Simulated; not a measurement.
# Yb4In2Ge4, r2SCAN +U: a self-consistent calculation at fixed positions

Program: an electronic-structure code (development build), plane waves with its own PAW datasets. The cell is strained, with displaced atoms. It was generated, and needn't be a real material.

## Input

Lengths are in Å, energies in eV and positions fractional. Keys for the starting density, mixing and convergence are left out.

```yaml
crystal:
  lattice:
    - [7.210671, 0.042456, -0.070591]
    - [0.042456, 7.08924, -0.105478]
    - [-0.042193, -0.063045, 4.337239]
  atoms:
    - { symbol: Yb, position: [0.177803, 0.671138, 0.503563], spin: 1.0 }
    - { symbol: Yb, position: [0.335837, 0.172714, 0.492511], spin: 1.0 }
    - { symbol: Yb, position: [0.828502, 0.330727, 0.502014], spin: 1.0 }
    - { symbol: Yb, position: [0.6743, 0.820912, 0.499021], spin: 1.0 }
    - { symbol: In, position: [0.992374, 0.002338, 0.014503] }
    - { symbol: In, position: [0.490992, 0.502157, 0.995823] }
    - { symbol: Ge, position: [0.373823, 0.873061, 0.007751] }
    - { symbol: Ge, position: [0.118579, 0.370456, 0.003528] }
    - { symbol: Ge, position: [0.626068, 0.122777, 0.001285] }
    - { symbol: Ge, position: [0.88126, 0.625933, 0.997247] }
kpoints:
  mp_grid: { grid: [3, 3, 4], shift: [0.5, 0.0, 0.0] }
magnetization:
  spin_polarized: true
scf:
  occupations: { method: fermi_dirac, width: 0.0369 }
hamiltonian:
  pseudopotentials: { kind: paw }
  xc: r2scan
  hubbard:
    projectors: all-electron-ortho-atomic
    sites: [{ species: Yb, l: f, u: 5.07, j: 0.84 }]
basis:
  ecutwfc: 500
```

## Result

- Free energy: -83663.6721 eV per cell, -8366.3672 eV per atom (its zero depends on the PAW datasets)
- Energy extrapolated to zero smearing: -83663.6622 eV per cell
- Valence electrons: 178
- k-points at the start of the run: 19
- Spin: collinear, with every site's spin moment under 0.01 μB

Electrons near each atom are the smooth valence density's integral over a sphere (radii in Å: Yb 1.40, In 1.40, Ge 1.40). The spheres may overlap, only waves up to 11 Å⁻¹ are summed, and the values aren't ionic charges.

| Atom | Electrons |
|---|---|
| Yb 1 | 22.17 |
| Yb 2 | 22.15 |
| Yb 3 | 22.17 |
| Yb 4 | 22.16 |
| In 5 | 11.47 |
| In 6 | 11.47 |
| Ge 7 | 13.13 |
| Ge 8 | 13.14 |
| Ge 9 | 13.12 |
| Ge 10 | 13.14 |

Long-wave Fourier components of the smooth valence density, as its integral over the cell times exp(-iG·r), in electrons:

| h k l | d, Å | Re | Im |
|---|---|---|---|
| 1 0 0 | 7.209 | -0.47 | 0.19 |
| 0 1 0 | 7.087 | -1.08 | 0.55 |
| 1 1 0 | 5.083 | -21.1 | 0.41 |
| 1 -1 0 | 5.025 | -21.8 | 1.07 |
| 0 0 1 | 4.335 | -12.9 | -1.70 |
| 1 0 -1 | 3.747 | 2.82 | -0.46 |
| 0 1 -1 | 3.747 | 2.26 | 1.79 |
| 1 0 1 | 3.684 | 0.75 | -0.19 |
| 0 1 1 | 3.651 | 0.57 | -2.63 |
| 2 0 0 | 3.605 | -21.5 | 3.90 |
| 0 2 0 | 3.543 | -24.3 | -1.15 |
| 1 1 -1 | 3.356 | 11.9 | -0.30 |
| 1 -1 1 | 3.294 | 10.4 | 0.80 |
| 1 -1 -1 | 3.271 | 10.7 | 2.89 |

This state isn't known to be the ground state.
